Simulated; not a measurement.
# IAl2Si2, r2SCAN: a self-consistent calculation at fixed positions

Program: an electronic-structure code (development build), plane waves with its own PAW datasets. The cell is a known structure type with other elements put in, at an estimated volume. It was generated, and needn't be a real material.

## Input

Lengths are in Å, energies in eV and positions fractional. Keys for the starting density, mixing and convergence are left out.

```yaml
crystal:
  lattice:
    - [2.220966, 3.846826, 0.0]
    - [-2.220966, 3.846826, 0.0]
    - [0.0, 0.0, 7.002626]
  atoms:
    - { symbol: I, position: [0.0, 0.0, 0.0] }
    - { symbol: Al, position: [0.3333, 0.3334, 0.6442] }
    - { symbol: Al, position: [0.6667, 0.6666, 0.3558] }
    - { symbol: Si, position: [0.3333, 0.3334, 0.2602] }
    - { symbol: Si, position: [0.6667, 0.6666, 0.7398] }
kpoints:
  mp_grid: { grid: [5, 5, 3], shift: [0.0, 0.0, 0.0] }
magnetization:
  spin_polarized: false
scf:
  occupations: { method: fermi_dirac }
  lower_state_search: "off"
hamiltonian:
  pseudopotentials: { kind: paw }
  xc: r2scan
basis:
  ecutwfc: 500
```

## Result

- Free energy: -9884.2781 eV per cell, -1976.8556 eV per atom (its zero depends on the PAW datasets)
- Energy extrapolated to zero smearing: -9884.2248 eV per cell
- Valence electrons: 31
- k-points at the start of the run: 24
- Spin: not polarised

Electrons near each atom are the smooth valence density's integral over a sphere (radii in Å: I 1.40, Al 1.40, Si 1.40). The spheres may overlap, only waves up to 11 Å⁻¹ are summed, and the values aren't ionic charges.

| Atom | Electrons |
|---|---|
| I 1 | 15.01 |
| Al 2 | 1.90 |
| Al 3 | 1.90 |
| Si 4 | 3.11 |
| Si 5 | 3.11 |

Long-wave Fourier components of the smooth valence density, as its integral over the cell times exp(-iG·r), in electrons:

| h k l | d, Å | Re | Im |
|---|---|---|---|
| 0 0 1 | 7.003 | 12.0 | 0.00 |
| 1 1 0 | 3.847 | 9.20 | 0.00 |
| 1 0 0 | 3.847 | 9.20 | 0.00 |
| 0 1 0 | 3.847 | 9.20 | 0.00 |
| 0 0 2 | 3.501 | 7.88 | 0.00 |
| 1 1 1 | 3.372 | 13.1 | 0.00 |
| 1 1 -1 | 3.372 | 10.2 | 0.00 |
| 1 0 1 | 3.372 | 10.2 | 0.00 |
| 1 0 -1 | 3.372 | 13.1 | 0.00 |
| 0 1 1 | 3.372 | 10.2 | 0.00 |
| 0 1 -1 | 3.372 | 13.1 | 0.00 |
| 1 1 2 | 2.589 | 9.48 | 0.00 |
| 1 1 -2 | 2.589 | 9.33 | 0.00 |
| 1 0 2 | 2.589 | 9.33 | 0.00 |

This state isn't known to be the ground state.
